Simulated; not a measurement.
# K2Dy2S4, a composed functional: a self-consistent calculation at fixed positions

Program: an electronic-structure code (development build), plane waves with its own PAW datasets. The cell is strained, with displaced atoms. It was generated, and needn't be a real material.

## Input

Lengths are in Å, energies in eV and positions fractional. Keys for the starting density, mixing and convergence are left out.

```yaml
crystal:
  lattice:
    - [6.091002, 3.491239, -0.004833]
    - [-2.041572, 3.510705, -0.025393]
    - [-2.017347, 1.13115, 7.379424]
  atoms:
    - { symbol: K, position: [0.987017, 0.970201, 0.970563] }
    - { symbol: K, position: [0.521175, 0.474749, 0.014314] }
    - { symbol: Dy, position: [0.254186, 0.30967, 0.474034] }
    - { symbol: Dy, position: [0.777827, 0.752977, 0.468666] }
    - { symbol: S, position: [0.151425, 0.662499, 0.706696] }
    - { symbol: S, position: [0.605349, 0.181925, 0.669994] }
    - { symbol: S, position: [0.35376, 0.804516, 0.290186] }
    - { symbol: S, position: [0.879729, 0.36797, 0.27231] }
kpoints:
  mp_grid: { grid: [3, 5, 3], shift: [0.5, 0.5, 0.0] }
magnetization:
  spin_polarized: false
scf:
  occupations: { method: fermi_dirac }
  lower_state_search: "off"
hamiltonian:
  pseudopotentials: { kind: paw }
  xc: { exchange: { pbe: 0.1, slater: 0.9 }, correlation: lyp }
basis:
  ecutwfc: 420
```

## Result

- Free energy: -27077.1744 eV per cell, -3384.6468 eV per atom (its zero depends on the PAW datasets)
- Energy extrapolated to zero smearing: -27076.4030 eV per cell
- Valence electrons: 82
- k-points at the start of the run: 23
- Spin: not polarised

Electrons near each atom are the smooth valence density's integral over a sphere (radii in Å: K 1.40, Dy 1.40, S 1.32). The spheres may overlap, only waves up to 11 Å⁻¹ are summed, and the values aren't ionic charges.

| Atom | Electrons |
|---|---|
| K 1 | 7.85 |
| K 2 | 7.85 |
| Dy 3 | 18.02 |
| Dy 4 | 17.82 |
| S 5 | 5.22 |
| S 6 | 5.23 |
| S 7 | 5.38 |
| S 8 | 5.35 |

Long-wave Fourier components of the smooth valence density, as the integral over the cell of the density times exp(-iG·r), in electrons:

| h k l | d, Å | Re | Im |
|---|---|---|---|
| 0 0 1 | 7.391 | -26.1 | -6.32 |
| 1 0 0 | 6.933 | 2.23 | -0.27 |
| 1 0 -1 | 5.508 | -2.39 | 1.83 |
| 1 0 1 | 4.700 | 0.03 | 2.06 |
| 0 1 0 | 3.928 | -6.97 | 1.75 |
| 0 1 1 | 3.903 | 5.76 | 2.84 |
| 0 0 2 | 3.695 | 26.6 | 9.04 |
| 1 0 -2 | 3.498 | 0.66 | -2.80 |
| 1 -1 -1 | 3.476 | -14.8 | -0.63 |
| 1 1 0 | 3.469 | -11.1 | 9.90 |
| 2 0 0 | 3.466 | -16.7 | 5.11 |
| 1 -1 0 | 3.369 | 24.9 | -0.14 |
| 2 0 -1 | 3.348 | 24.3 | -10.3 |
| 1 1 1 | 3.332 | 24.9 | -2.16 |

This state isn't known to be the ground state. Spin polarisation was switched off, and a magnetic state may lie much lower.
